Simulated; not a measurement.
# SbSe4Na3, a composed functional: a self-consistent calculation at fixed positions

Program: an electronic-structure code (development build), plane waves with its own PAW datasets. The cell is a crystal's, with a point defect. It was generated, and needn't be a real material.

## Input

Lengths are in Å, energies in eV and positions fractional. Keys for the starting density, mixing and convergence are left out.

```yaml
crystal:
  lattice:
    - [-3.719275, 3.720859, 3.707231]
    - [3.724781, -3.726282, 3.71816]
    - [3.717417, 3.724424, -3.712654]
  atoms:
    - { symbol: Sb, position: [0.995332, 0.040598, 0.031206] }
    - { symbol: Se, position: [0.370612, 0.366963, 0.357956] }
    - { symbol: Se, position: [0.594645, 0.996353, 0.997253] }
    - { symbol: Na, position: [0.951968, 0.982271, 0.622642] }
    - { symbol: Se, position: [0.019005, 0.635751, 0.051872] }
    - { symbol: Se, position: [0.96346, 0.440984, 0.479293] }
    - { symbol: Na, position: [0.472182, 0.006163, 0.478499] }
    - { symbol: Na, position: [0.522824, 0.483087, 0.982364] }
kpoints:
  mp_grid: { grid: [4, 4, 4], shift: [0.0, 0.0, 0.0] }
magnetization:
  spin_polarized: false
scf:
  occupations: { method: tetrahedron }
  lower_state_search: "off"
hamiltonian:
  pseudopotentials: { kind: paw }
  xc: { exchange: { rpbe: 0.59, slater: 0.41 }, correlation: pbesol }
basis:
  ecutwfc: 420
```

## Result

- Free energy: -32558.7072 eV per cell, -4069.8384 eV per atom (its zero depends on the PAW datasets)
- Valence electrons: 106
- k-points at the start of the run: 36
- Spin: not polarised

Electrons near each atom are the smooth valence density's integral over a sphere (radii in Å: Sb 1.40, Se 1.40, Na 1.40). The spheres may overlap, only waves up to 11 Å⁻¹ are summed, and the values aren't ionic charges.

| Atom | Electrons |
|---|---|
| Sb 1 | 13.47 |
| Se 2 | 15.19 |
| Se 3 | 14.97 |
| Na 4 | 8.42 |
| Se 5 | 14.89 |
| Se 6 | 14.70 |
| Na 7 | 8.27 |
| Na 8 | 8.22 |

Long-wave Fourier components of the smooth valence density, as the integral over the cell of the density times exp(-iG·r), in electrons:

| h k l | d, Å | Re | Im |
|---|---|---|---|
| 1 -1 0 | 5.265 | -2.36 | 1.57 |
| 0 0 1 | 5.262 | 11.0 | -14.0 |
| 0 1 -1 | 5.261 | 21.1 | 4.32 |
| 0 1 0 | 5.260 | 1.93 | -7.85 |
| 1 0 0 | 5.254 | 10.6 | 1.62 |
| 1 0 -1 | 5.253 | 10.8 | 6.45 |
| 1 -1 1 | 3.723 | 0.94 | -1.11 |
| 1 -1 -1 | 3.721 | 7.58 | -0.14 |
| 1 1 -1 | 3.713 | 3.73 | 3.23 |
| 1 -2 1 | 3.041 | -1.50 | 32.9 |
| 1 -2 0 | 3.040 | -5.04 | 26.4 |
| 0 1 -2 | 3.038 | -9.18 | 16.1 |
| 0 1 1 | 3.038 | 4.39 | 25.0 |
| 0 2 -1 | 3.037 | 1.41 | -30.8 |

This state isn't known to be the ground state.
